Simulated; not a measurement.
# Ni6N8, r2SCAN: a self-consistent calculation at fixed positions

Program: an electronic-structure code (development build), plane waves with its own PAW datasets. The cell is a known structure type with other elements put in, then strained and with its atoms displaced. It was generated, and needn't be a real material.

## Input

Lengths are in Å, energies in eV and positions fractional. Keys for the starting density, mixing and convergence are left out.

```yaml
crystal:
  lattice:
    - [-3.025117, 3.014885, 3.017003]
    - [2.987752, -3.01208, 2.976833]
    - [3.024641, 3.011604, -3.014199]
  atoms:
    - { symbol: Ni, position: [0.260696, 0.64272, 0.3889] }
    - { symbol: Ni, position: [0.348255, 0.246458, 0.620843] }
    - { symbol: Ni, position: [0.743081, 0.856308, 0.141583] }
    - { symbol: Ni, position: [0.133503, 0.753641, 0.847838] }
    - { symbol: Ni, position: [0.631978, 0.392767, 0.247233] }
    - { symbol: Ni, position: [0.837638, 0.075591, 0.707504] }
    - { symbol: "N", position: [0.126976, 0.138969, 0.11662] }
    - { symbol: "N", position: [0.853033, 0.441809, 0.983061] }
    - { symbol: "N", position: [0.55296, 0.064464, 0.405754] }
    - { symbol: "N", position: [0.019181, 0.93272, 0.539162] }
    - { symbol: "N", position: [0.351213, 0.488196, 0.022566] }
    - { symbol: "N", position: [0.599302, 0.598856, 0.59688] }
    - { symbol: "N", position: [0.969723, 0.370648, 0.490439] }
    - { symbol: "N", position: [0.446516, 0.955299, 0.820973] }
kpoints:
  mp_grid: { grid: [4, 4, 4], shift: [0.0, 0.5, 0.0] }
magnetization:
  spin_polarized: false
scf:
  occupations: { method: fermi_dirac }
  lower_state_search: "off"
hamiltonian:
  pseudopotentials: { kind: paw }
  xc: r2scan
total_charge: -2
basis:
  ecutwfc: 500
```

## Result

- Free energy: -38098.5553 eV per cell, -2721.3254 eV per atom (its zero depends on the PAW datasets)
- Energy extrapolated to zero smearing: -38098.4142 eV per cell
- Valence electrons: 150
- k-points at the start of the run: 32
- Spin: not polarised

Electrons near each atom are the smooth valence density's integral over a sphere (radii in Å: Ni 1.38, N 1.02). The spheres may overlap, only waves up to 11 Å⁻¹ are summed, and the values aren't ionic charges.

| Atom | Electrons |
|---|---|
| Ni 1 | 18.75 |
| Ni 2 | 18.95 |
| Ni 3 | 18.36 |
| Ni 4 | 18.92 |
| Ni 5 | 18.97 |
| Ni 6 | 19.67 |
| N 7 | 4.85 |
| N 8 | 4.86 |
| N 9 | 5.01 |
| N 10 | 5.32 |
| N 11 | 4.93 |
| N 12 | 5.00 |
| N 13 | 4.99 |
| N 14 | 5.08 |

Long-wave Fourier components of the smooth valence density, as its integral over the cell times exp(-iG·r), in electrons:

| h k l | d, Å | Re | Im |
|---|---|---|---|
| 1 0 -1 | 4.271 | -7.81 | -3.25 |
| 1 -1 0 | 4.257 | 3.06 | 1.67 |
| 0 0 1 | 4.256 | -10.0 | 2.38 |
| 1 0 0 | 4.252 | -2.74 | 0.21 |
| 0 1 -1 | 4.248 | -2.36 | -6.29 |
| 0 1 0 | 4.218 | 2.25 | 3.20 |
| 1 -1 1 | 3.013 | 1.22 | -7.21 |
| 1 -1 -1 | 3.006 | -0.13 | -0.63 |
| 1 1 -1 | 2.997 | 2.37 | -4.54 |
| 2 -1 -1 | 2.465 | -17.7 | 30.5 |
| 1 0 -2 | 2.464 | -21.4 | -25.5 |
| 2 -1 0 | 2.463 | -19.5 | 24.7 |
| 2 0 -1 | 2.461 | 19.7 | -24.1 |
| 0 1 -2 | 2.461 | 17.0 | 21.2 |

This state isn't known to be the ground state.
